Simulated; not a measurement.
# Sb4Pd2Nd2, PBE +U: a self-consistent calculation at fixed positions

Program: an electronic-structure code (development build), plane waves with its own PAW datasets. The cell matches entry 1526716 of the Crystallography Open Database, at 1.012 times its volume per atom.

## Input

Lengths are in Å, energies in eV and positions fractional. Keys for the starting density, mixing and convergence are left out.

```yaml
crystal:
  lattice:
    - [4.4583407, 0.0, 0.0]
    - [0.0, 4.4583407, 0.0]
    - [0.0, 0.0, 9.74338227]
  atoms:
    - { symbol: Sb, position: [0.75, 0.25, 0.5] }
    - { symbol: Sb, position: [0.25, 0.75, 0.5] }
    - { symbol: Pd, position: [0.75, 0.25, 0.0], spin: 1.0 }
    - { symbol: Pd, position: [0.25, 0.75, 0.0], spin: 1.0 }
    - { symbol: Nd, position: [0.25, 0.25, 0.2546], spin: 3.0 }
    - { symbol: Nd, position: [0.75, 0.75, 0.7454], spin: 3.0 }
    - { symbol: Sb, position: [0.25, 0.25, 0.6545] }
    - { symbol: Sb, position: [0.75, 0.75, 0.3455] }
kpoints:
  mp_grid: { grid: [4, 4, 2], shift: [0.0, 0.0, 0.0] }
magnetization:
  spin_polarized: true
scf:
  occupations: { method: fermi_dirac, width: 0.0289 }
hamiltonian:
  pseudopotentials: { kind: paw }
  xc: pbe
  hubbard:
    projectors: all-electron-ortho-atomic
    sites:
      - { species: Nd, l: f, u_eff: 2.1 }
      - { species: Pd, l: d, u_eff: 3.77 }
basis:
  ecutwfc: 420
```

## Result

- Free energy: -54538.9290 eV per cell, -6817.3661 eV per atom (its zero depends on the PAW datasets)
- Energy extrapolated to zero smearing: -54538.9198 eV per cell
- Valence electrons: 124
- k-points at the start of the run: 20 (the crystal's symmetry wasn't imposed)
- Spin: collinear
- Total spin moment of the cell: about 7.7 μB

Electrons near each atom are the smooth valence density's integral over a sphere (radii in Å: Sb 1.40, Pd 1.40, Nd 1.40). The spheres may overlap, only waves up to 11 Å⁻¹ are summed, and the values aren't ionic charges. The spin moments are the program's own, from other spheres that don't overlap.

| Atom | Electrons | Spin moment, μB |
|---|---|---|
| Sb 1 | 13.57 | 0.03 |
| Sb 2 | 13.57 | 0.03 |
| Pd 3 | 17.07 | 0.01 |
| Pd 4 | 17.07 | 0.01 |
| Nd 5 | 11.57 | 3.41 |
| Nd 6 | 11.57 | 3.41 |
| Sb 7 | 13.44 | 0.04 |
| Sb 8 | 13.44 | 0.04 |

Long-wave Fourier components of the smooth valence density, as its integral over the cell times exp(-iG·r), in electrons:

| h k l | d, Å | Re | Im |
|---|---|---|---|
| 0 0 1 | 9.743 | -10.3 | 0.00 |
| 0 0 2 | 4.872 | 25.7 | 0.00 |
| 0 1 1 | 4.054 | 0.29 | 0.00 |
| 0 1 -1 | 4.054 | -0.29 | 0.00 |
| 1 0 1 | 4.054 | 0.30 | 0.00 |
| 1 0 -1 | 4.054 | -0.30 | 0.00 |
| 0 1 2 | 3.289 | -16.7 | 0.00 |
| 0 1 -2 | 3.289 | 16.7 | 0.00 |
| 1 0 2 | 3.289 | -16.7 | 0.00 |
| 1 0 -2 | 3.289 | 16.7 | 0.00 |
| 0 0 3 | 3.248 | 25.8 | 0.00 |
| 1 1 0 | 3.152 | 10.3 | 0.00 |
| 1 -1 0 | 3.152 | -10.3 | 0.00 |
| 1 1 1 | 2.999 | 16.1 | 0.00 |

This state isn't known to be the ground state. An open f shell has many self-consistent states, and a run often ends in a higher one.
